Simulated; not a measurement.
# Zr2Al4Si5, a composed functional: a self-consistent calculation at fixed positions

Program: an electronic-structure code (development build), plane waves with its own PAW datasets. The cell is a known structure type with other elements put in, then strained and with its atoms displaced. It was generated, and needn't be a real material.

## Input

Lengths are in Å, energies in eV and positions fractional. Keys for the starting density, mixing and convergence are left out.

```yaml
crystal:
  lattice:
    - [3.626257, 0.089412, 4.8e-05]
    - [-1.735695, 3.179819, -0.048601]
    - [-1.787119, 0.799645, 14.855255]
  atoms:
    - { symbol: Zr, position: [0.61209, 0.34369, 0.891587] }
    - { symbol: Al, position: [0.1726, 0.822919, 0.525276] }
    - { symbol: Al, position: [0.349145, 0.65365, 0.054044] }
    - { symbol: Si, position: [0.986779, 0.982901, 0.999445] }
    - { symbol: Si, position: [0.263566, 0.720706, 0.795326] }
    - { symbol: Al, position: [0.060716, 0.922158, 0.208874] }
    - { symbol: Zr, position: [0.890726, 0.079985, 0.697682] }
    - { symbol: Si, position: [0.529846, 0.486743, 0.591135] }
    - { symbol: Si, position: [0.398384, 0.589857, 0.196131] }
    - { symbol: Al, position: [0.437521, 0.545439, 0.348612] }
    - { symbol: Si, position: [0.129506, 0.851236, 0.383414] }
kpoints:
  mp_grid: { grid: [6, 6, 2], shift: [0.5, 0.5, 0.5] }
magnetization:
  spin_polarized: false
scf:
  occupations: { method: methfessel_paxton, width: 0.0803 }
  lower_state_search: "off"
hamiltonian:
  pseudopotentials: { kind: paw }
  xc:
    exchange: { pbe: { weight: 1.0, kappa: 0.709, mu: 0.1522 } }
    correlation: pbe
basis:
  ecutwfc: 420
```

## Result

- Free energy: -13501.7550 eV per cell, -1227.4323 eV per atom (its zero depends on the PAW datasets)
- Energy extrapolated to zero smearing: -13501.7548 eV per cell
- Valence electrons: 56
- k-points at the start of the run: 36
- Spin: not polarised

Electrons near each atom are the smooth valence density's integral over a sphere (radii in Å: Zr 1.40, Al 1.40, Si 1.40). The spheres may overlap, only waves up to 11 Å⁻¹ are summed, and the values aren't ionic charges.

| Atom | Electrons |
|---|---|
| Zr 1 | 10.32 |
| Al 2 | 2.69 |
| Al 3 | 2.86 |
| Si 4 | 3.95 |
| Si 5 | 3.88 |
| Al 6 | 2.93 |
| Zr 7 | 10.30 |
| Si 8 | 3.84 |
| Si 9 | 4.39 |
| Al 10 | 2.97 |
| Si 11 | 4.16 |

Long-wave Fourier components of the smooth valence density, as its integral over the cell times exp(-iG·r), in electrons:

| h k l | d, Å | Re | Im |
|---|---|---|---|
| 0 0 1 | 14.866 | 4.33 | 12.4 |
| 0 0 2 | 7.433 | -5.27 | 2.77 |
| 0 0 3 | 4.955 | 3.54 | 3.20 |
| 0 0 4 | 3.717 | -4.21 | 8.04 |
| 0 1 0 | 3.219 | 1.27 | -3.36 |
| 1 0 0 | 3.214 | -0.32 | 3.62 |
| 1 0 -1 | 3.199 | 3.17 | 0.77 |
| 0 1 1 | 3.174 | 3.77 | -0.39 |
| 0 1 -1 | 3.119 | -10.1 | -5.86 |
| 1 0 1 | 3.087 | -11.0 | 3.23 |
| 1 -1 -1 | 3.083 | 0.17 | -4.52 |
| 1 -1 0 | 3.071 | 3.27 | -0.44 |
| 1 0 -2 | 3.047 | -2.69 | 4.36 |
| 0 1 2 | 3.000 | -1.04 | -4.19 |

This state isn't known to be the ground state.
